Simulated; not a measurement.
# N2W2, PBE: a self-consistent calculation at fixed positions

Program: an electronic-structure code (development build), plane waves with its own PAW datasets. The cell is strained, with displaced atoms. It was generated, and needn't be a real material.

## Input

Lengths are in Å, energies in eV and positions fractional. Keys for the starting density, mixing and convergence are left out.

```yaml
crystal:
  lattice:
    - [-2.199419, 0.015089, 2.118908]
    - [2.038728, -0.044259, 1.958216]
    - [-0.059348, 4.167047, -0.02917]
  atoms:
    - { symbol: "N", position: [0.996177, 0.996718, 0.496172] }
    - { symbol: "N", position: [0.484398, 0.521213, 0.003] }
    - { symbol: W, position: [0.001627, 0.987087, 0.007656] }
    - { symbol: W, position: [0.486882, 0.512952, 0.502355] }
kpoints:
  mp_grid: { grid: [6, 6, 4], shift: [0.5, 0.5, 0.0] }
magnetization:
  spin_polarized: false
scf:
  occupations: { method: fermi_dirac, width: 0.0509 }
  lower_state_search: "off"
hamiltonian:
  pseudopotentials: { kind: paw }
  xc: pbe
basis:
  ecutwfc: 420
```

## Result

- Free energy: -21535.3020 eV per cell, -5383.8255 eV per atom (its zero depends on the PAW datasets)
- Energy extrapolated to zero smearing: -21535.2900 eV per cell
- Valence electrons: 38
- k-points at the start of the run: 72
- Spin: not polarised

Electrons near each atom are the smooth valence density's integral over a sphere (radii in Å: N 1.02, W 1.40). The spheres may overlap, only waves up to 11 Å⁻¹ are summed, and the values aren't ionic charges.

| Atom | Electrons |
|---|---|
| N 1 | 5.42 |
| N 2 | 5.42 |
| W 3 | 13.49 |
| W 4 | 13.46 |

Long-wave Fourier components of the smooth valence density, as the integral over the cell of the density times exp(-iG·r), in electrons:

| h k l | d, Å | Re | Im |
|---|---|---|---|
| 0 0 1 | 4.165 | -0.01 | -0.50 |
| 1 0 0 | 3.052 | 0.04 | -0.97 |
| 0 1 0 | 2.824 | 0.02 | 1.64 |
| 1 0 1 | 2.473 | 5.82 | -0.32 |
| 1 0 -1 | 2.451 | 5.71 | 0.44 |
| 0 1 -1 | 2.371 | 5.28 | 0.68 |
| 0 1 1 | 2.305 | 4.99 | -0.04 |
| 1 -1 0 | 2.114 | 13.2 | 0.85 |
| 0 0 2 | 2.083 | 13.0 | -0.52 |
| 1 1 0 | 2.034 | 12.4 | 0.31 |
| 1 -1 1 | 1.907 | -0.04 | -0.69 |
| 1 -1 -1 | 1.863 | -0.01 | -0.23 |
| 1 1 -1 | 1.839 | -0.02 | 0.27 |
| 1 1 1 | 1.816 | 0.00 | -0.12 |

This state isn't known to be the ground state.
